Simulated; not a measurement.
# TbS2Rb, LDA with spin-orbit coupling: a self-consistent calculation at fixed positions

Program: an electronic-structure code (development build), plane waves with its own PAW datasets. The cell is strained, with displaced atoms. It was generated, and needn't be a real material.

## Input

Lengths are in Å, energies in eV and positions fractional. Keys for the starting density, mixing and convergence are left out.

```yaml
crystal:
  lattice:
    - [2.032306, 3.526635, 0.009214]
    - [-2.044035, 3.533407, -0.002514]
    - [-2.018207, 1.187285, 7.609999]
  atoms:
    - { symbol: Tb, position: [0.487841, 0.997172, 0.48639], spin: 6, spin_axis: [0.4993, 0.86643, 0.00226] }
    - { symbol: S, position: [0.226215, 0.548247, 0.702839] }
    - { symbol: S, position: [0.756675, 0.468069, 0.300988] }
    - { symbol: Rb, position: [0.998634, 0.99368, 0.004886] }
kpoints:
  mp_grid: { grid: [5, 5, 3], shift: [0.0, 0.0, 0.5] }
magnetization:
  noncollinear: true
  spin_orbit: true
scf:
  occupations: { method: fermi_dirac, width: 0.0343 }
hamiltonian:
  pseudopotentials: { kind: paw_fr }
  xc: lda
basis:
  ecutwfc: 420
```

## Result

- Free energy: -14662.0538 eV per cell, -3665.5134 eV per atom (its zero depends on the PAW datasets)
- Energy extrapolated to zero smearing: -14662.0295 eV per cell
- Valence electrons: 40
- k-points at the start of the run: 75
- Spin: spinor wavefunctions
- Total spin moment of the cell: about (0.0, 4.9, -3.4) μB

Electrons near each atom are the smooth valence density's integral over a sphere (radii in Å: Tb 1.40, S 1.32, Rb 1.40). The spheres may overlap, only waves up to 11 Å⁻¹ are summed, and the values aren't ionic charges. The spin moments are the program's own, under a smooth weight round each atom that overlaps its neighbours', so an atom can show some of a neighbour's spin and they needn't add up to the total.

| Atom | Electrons | Spin moment (x, y, z), μB |
|---|---|---|
| Tb 1 | 16.68 | -0.01, 4.60, -3.18 |
| S 2 | 5.28 | 0.00, 0.03, -0.02 |
| S 3 | 5.36 | 0.00, 0.02, -0.01 |
| Rb 4 | 7.47 | 0.00, 0.00, 0.00 |

Long-wave Fourier components of the smooth valence density, as its integral over the cell times exp(-iG·r), in electrons:

| h k l | d, Å | Re | Im |
|---|---|---|---|
| 0 0 1 | 7.615 | -12.7 | -1.62 |
| 0 0 2 | 3.807 | 12.5 | 2.10 |
| 0 1 1 | 3.491 | -7.31 | -1.29 |
| 1 1 0 | 3.488 | -6.66 | -0.98 |
| 1 0 0 | 3.487 | -7.08 | -0.88 |
| 0 1 0 | 3.381 | 11.1 | 0.75 |
| 1 1 1 | 3.374 | 10.7 | 2.39 |
| 1 0 -1 | 3.363 | 11.0 | -0.34 |
| 1 0 1 | 3.008 | 20.5 | 1.97 |
| 0 1 2 | 3.001 | 20.5 | 1.68 |
| 1 1 -1 | 3.000 | 20.4 | 0.50 |
| 0 1 -1 | 2.801 | -4.61 | 0.89 |
| 1 1 2 | 2.796 | -4.64 | -2.96 |
| 1 0 -2 | 2.783 | -4.75 | 1.46 |

This state isn't known to be the ground state. An open f shell has many self-consistent states, and a run often ends in a higher one.
